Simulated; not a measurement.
# Pb2Ag2Br2Cl2, LDA with spin-orbit coupling: a self-consistent calculation at fixed positions

Program: an electronic-structure code (development build), plane waves with its own PAW datasets. The cell is a known structure type with other elements put in, at an estimated volume. It was generated, and needn't be a real material.

## Input

Lengths are in Å, energies in eV and positions fractional. Keys for the starting density, mixing and convergence are left out.

```yaml
crystal:
  lattice:
    - [4.258879, 0.0, 0.0]
    - [0.0, 4.258879, 0.0]
    - [0.0, 0.0, 11.842701]
  atoms:
    - { symbol: Pb, position: [0.25, 0.25, 0.8912] }
    - { symbol: Pb, position: [0.75, 0.75, 0.1088] }
    - { symbol: Ag, position: [0.25, 0.25, 0.3447] }
    - { symbol: Ag, position: [0.75, 0.75, 0.6553] }
    - { symbol: Br, position: [0.25, 0.25, 0.596] }
    - { symbol: Br, position: [0.75, 0.75, 0.404] }
    - { symbol: Cl, position: [0.75, 0.25, 0.0] }
    - { symbol: Cl, position: [0.25, 0.75, 0.0] }
kpoints:
  mp_grid: { grid: [4, 4, 2], shift: [0.0, 0.0, 0.0] }
magnetization:
  noncollinear: true
  spin_orbit: true
scf:
  occupations: { method: fermi_dirac }
hamiltonian:
  pseudopotentials: { kind: paw_fr }
  xc: lda
basis:
  ecutwfc: 420
```

## Result

- Free energy: -45672.8466 eV per cell, -5709.1058 eV per atom (its zero depends on the PAW datasets)
- Energy extrapolated to zero smearing: -45672.7766 eV per cell
- Valence electrons: 94
- k-points at the start of the run: 12
- Spin: spinor wavefunctions, with every site's spin moment under 0.01 μB

Electrons near each atom are the smooth valence density's integral over a sphere (radii in Å: Pb 1.40, Ag 1.40, Br 1.40, Cl 1.28). The spheres may overlap, only waves up to 11 Å⁻¹ are summed, and the values aren't ionic charges.

| Atom | Electrons |
|---|---|
| Pb 1 | 12.24 |
| Pb 2 | 12.24 |
| Ag 3 | 17.76 |
| Ag 4 | 17.76 |
| Br 5 | 5.94 |
| Br 6 | 5.94 |
| Cl 7 | 6.52 |
| Cl 8 | 6.52 |

Long-wave Fourier components of the smooth valence density, as its integral over the cell times exp(-iG·r), in electrons:

| h k l | d, Å | Re | Im |
|---|---|---|---|
| 0 0 1 | 11.843 | 2.27 | 0.00 |
| 0 0 2 | 5.921 | 7.62 | 0.00 |
| 0 1 1 | 4.008 | -7.77 | 0.00 |
| 0 1 -1 | 4.008 | 7.77 | 0.00 |
| 1 0 1 | 4.008 | -7.77 | 0.00 |
| 1 0 -1 | 4.008 | 7.77 | 0.00 |
| 0 0 3 | 3.948 | 31.5 | 0.00 |
| 0 1 2 | 3.458 | 35.7 | 0.00 |
| 0 1 -2 | 3.458 | -35.7 | 0.00 |
| 1 0 2 | 3.458 | 35.7 | 0.00 |
| 1 0 -2 | 3.458 | -35.7 | 0.00 |
| 1 1 0 | 3.011 | -39.1 | 0.00 |
| 1 -1 0 | 3.011 | 39.1 | 0.00 |
| 0 0 4 | 2.961 | -28.8 | 0.00 |

This state isn't known to be the ground state.
